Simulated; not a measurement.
# Cl2Tl2, PBE with spin-orbit coupling: a self-consistent calculation at fixed positions

Program: an electronic-structure code (development build), plane waves with its own PAW datasets. The cell is a crystal's, with a point defect. It was generated, and needn't be a real material.

## Input

Lengths are in Å, energies in eV and positions fractional. Keys for the starting density, mixing and convergence are left out.

```yaml
crystal:
  lattice:
    - [7.654085, -0.01406, -0.001739]
    - [-0.00703, 3.869917, 0.017988]
    - [-0.000869, 0.017988, 3.82697]
  atoms:
    - { symbol: Cl, position: [0.007676, 0.9735, 0.939389] }
    - { symbol: Tl, position: [0.534223, 0.973212, 0.089309] }
    - { symbol: Tl, position: [0.251853, 0.507509, 0.530078] }
    - { symbol: Cl, position: [0.738753, 0.494374, 0.553988] }
kpoints:
  mp_grid: { grid: [3, 5, 5], shift: [0.0, 0.5, 0.5] }
magnetization:
  noncollinear: true
  spin_orbit: true
scf:
  occupations: { method: methfessel_paxton, width: 0.1836 }
hamiltonian:
  pseudopotentials: { kind: paw_fr }
  xc: pbe
basis:
  ecutwfc: 420
```

## Result

- Free energy: -25121.2443 eV per cell, -6280.3111 eV per atom (its zero depends on the PAW datasets)
- Energy extrapolated to zero smearing: -25121.2443 eV per cell
- Valence electrons: 40
- k-points at the start of the run: 38
- Spin: spinor wavefunctions, with every site's spin moment under 0.01 μB

Electrons near each atom are the smooth valence density's integral over a sphere (radii in Å: Cl 1.28, Tl 1.40). The spheres may overlap, only waves up to 11 Å⁻¹ are summed, and the values aren't ionic charges.

| Atom | Electrons |
|---|---|
| Cl 1 | 6.09 |
| Tl 2 | 11.14 |
| Tl 3 | 11.13 |
| Cl 4 | 6.10 |

Long-wave Fourier components of the smooth valence density, as its integral over the cell times exp(-iG·r), in electrons:

| h k l | d, Å | Re | Im |
|---|---|---|---|
| 1 0 0 | 7.654 | -5.42 | -2.98 |
| 0 1 0 | 3.870 | -0.16 | 2.45 |
| 2 0 0 | 3.827 | -0.65 | -4.41 |
| 0 0 1 | 3.827 | -1.22 | 0.30 |
| 1 -1 0 | 3.459 | -3.27 | 5.63 |
| 1 1 0 | 3.448 | -2.70 | 4.45 |
| 1 0 -1 | 3.424 | -3.21 | -0.56 |
| 1 0 1 | 3.422 | -1.14 | 10.4 |
| 0 1 1 | 2.734 | 17.3 | -3.15 |
| 2 -1 0 | 2.726 | 17.2 | -3.81 |
| 2 1 0 | 2.716 | 18.0 | -1.29 |
| 0 1 -1 | 2.708 | 16.3 | 5.40 |
| 2 0 -1 | 2.707 | 17.3 | 1.81 |
| 2 0 1 | 2.705 | 15.2 | -6.19 |

This state isn't known to be the ground state.
